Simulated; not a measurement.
# Zn2GaCuS4, PBE: a self-consistent calculation at fixed positions

Program: an electronic-structure code (development build), plane waves with its own PAW datasets. The cell is disordered. It was generated, and needn't be a real material.

## Input

Lengths are in Å, energies in eV and positions fractional. Keys for the starting density, mixing and convergence are left out.

```yaml
crystal:
  lattice:
    - [5.110686, -0.179884, -0.346661]
    - [0.104247, 6.078796, -0.204525]
    - [0.231644, -1.113139, 5.012227]
  atoms:
    - { symbol: Zn, position: [0.751441, 0.389451, 0.372986] }
    - { symbol: Zn, position: [0.536459, 0.445545, 0.87783] }
    - { symbol: Ga, position: [0.026999, 0.263591, 0.806453] }
    - { symbol: Cu, position: [0.161613, 0.662558, 0.241031] }
    - { symbol: S, position: [0.376111, 0.97768, 0.922] }
    - { symbol: S, position: [0.382038, 0.088697, 0.439698] }
    - { symbol: S, position: [0.850502, 0.969569, 0.082611] }
    - { symbol: S, position: [0.753649, 0.849298, 0.555599] }
kpoints:
  mp_grid: { grid: [4, 3, 4], shift: [0.5, 0.5, 0.5] }
magnetization:
  spin_polarized: false
scf:
  occupations: { method: fermi_dirac }
  lower_state_search: "off"
hamiltonian:
  pseudopotentials: { kind: paw }
  xc: pbe
basis:
  ecutwfc: 420
```

## Result

- Free energy: -20650.7183 eV per cell, -2581.3398 eV per atom (its zero depends on the PAW datasets)
- Energy extrapolated to zero smearing: -20650.6484 eV per cell
- Valence electrons: 80
- k-points at the start of the run: 24
- Spin: not polarised

Electrons near each atom are the smooth valence density's integral over a sphere (radii in Å: Zn 1.40, Ga 1.40, Cu 1.40, S 1.32). The spheres may overlap, only waves up to 11 Å⁻¹ are summed, and the values aren't ionic charges.

| Atom | Electrons |
|---|---|
| Zn 1 | 10.95 |
| Zn 2 | 10.95 |
| Ga 3 | 11.75 |
| Cu 4 | 18.05 |
| S 5 | 5.09 |
| S 6 | 5.13 |
| S 7 | 5.10 |
| S 8 | 5.06 |

Long-wave Fourier components of the smooth valence density, as its integral over the cell times exp(-iG·r), in electrons:

| h k l | d, Å | Re | Im |
|---|---|---|---|
| 0 1 0 | 5.891 | -12.1 | -4.03 |
| 1 0 0 | 5.124 | 6.33 | -1.82 |
| 0 0 1 | 4.978 | 4.53 | -7.07 |
| 0 1 -1 | 4.376 | -20.7 | -6.99 |
| 1 -1 0 | 3.905 | -11.5 | -3.44 |
| 1 1 0 | 3.829 | 12.9 | 0.11 |
| 1 0 -1 | 3.603 | 5.26 | -0.52 |
| 1 0 1 | 3.539 | -6.93 | -13.4 |
| 0 1 1 | 3.407 | 17.7 | 5.17 |
| 1 1 -1 | 3.330 | -11.8 | 10.3 |
| 1 -1 1 | 3.326 | -3.27 | 29.9 |
| 0 2 0 | 2.946 | -2.55 | 3.79 |
| 1 -1 -1 | 2.869 | 16.1 | -17.3 |
| 0 2 -1 | 2.867 | 17.2 | -1.84 |

This state isn't known to be the ground state.
